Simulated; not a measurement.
# Be5Cl, a composed functional: a self-consistent calculation at fixed positions

Program: an electronic-structure code (development build), plane waves with its own PAW datasets. The cell is a known structure type with other elements put in, at an estimated volume. It was generated, and needn't be a real material.

## Input

Lengths are in Å, energies in eV and positions fractional. Keys for the starting density, mixing and convergence are left out.

```yaml
crystal:
  lattice:
    - [0.0, 3.202508, 3.202508]
    - [3.202508, 0.0, 3.202508]
    - [3.202508, 3.202508, 0.0]
  atoms:
    - { symbol: Be, position: [0.625, 0.625, 0.625] }
    - { symbol: Be, position: [0.125, 0.625, 0.625] }
    - { symbol: Be, position: [0.625, 0.625, 0.125] }
    - { symbol: Be, position: [0.625, 0.125, 0.625] }
    - { symbol: Cl, position: [0.0, 0.0, 0.0] }
    - { symbol: Be, position: [0.25, 0.25, 0.25] }
kpoints:
  mp_grid: { grid: [3, 3, 3], shift: [0, 0, 0] }
magnetization:
  spin_polarized: false
scf:
  occupations: { method: gaussian, width: 0.0298 }
hamiltonian:
  pseudopotentials: { kind: paw }
  xc:
    exchange: pbe
    correlation: pbe
    exx: { coeff: 0.37, omega: 0.124 }
basis:
  ecutwfc: 420
```

## Result

The hybrid ran on the mesh above. Its free energy and density were then corrected to a 5×5×5 mesh, by adding the change that a PBE run showed between the two meshes.

- Free energy: -1540.6350 eV per cell, -256.7725 eV per atom (its zero depends on the PAW datasets)
- Valence electrons: 17
- k-points at the start of the run: 4
- Spin: not polarised

Electrons near each atom are the smooth valence density's integral over a sphere (radii in Å: Be 1.31, Cl 1.28). The spheres may overlap, only waves up to 11 Å⁻¹ are summed, and the values aren't ionic charges.

| Atom | Electrons |
|---|---|
| Be 1 | 1.91 |
| Be 2 | 1.91 |
| Be 3 | 1.91 |
| Be 4 | 1.91 |
| Cl 5 | 6.28 |
| Be 6 | 1.59 |

Long-wave Fourier components of the smooth valence density, as its integral over the cell times exp(-iG·r), in electrons:

| h k l | d, Å | Re | Im |
|---|---|---|---|
| 0 0 1 | 3.698 | 3.08 | 0.37 |
| 0 1 0 | 3.698 | 3.08 | 0.37 |
| 1 0 0 | 3.698 | 3.08 | 0.37 |
| 1 1 1 | 3.698 | 3.08 | -0.37 |
| 0 1 1 | 3.203 | 3.15 | 0.00 |
| 1 0 1 | 3.203 | 3.15 | 0.00 |
| 1 1 0 | 3.203 | 3.15 | 0.00 |
| 0 1 -1 | 2.264 | 2.33 | 0.00 |
| 1 0 -1 | 2.264 | 2.33 | 0.00 |
| 1 1 2 | 2.264 | 2.33 | 0.00 |
| 1 2 1 | 2.264 | 2.33 | 0.00 |
| 1 -1 0 | 2.264 | 2.33 | 0.00 |
| 2 1 1 | 2.264 | 2.33 | 0.00 |
| 1 1 -1 | 1.931 | 1.23 | 0.17 |

This state isn't known to be the ground state.
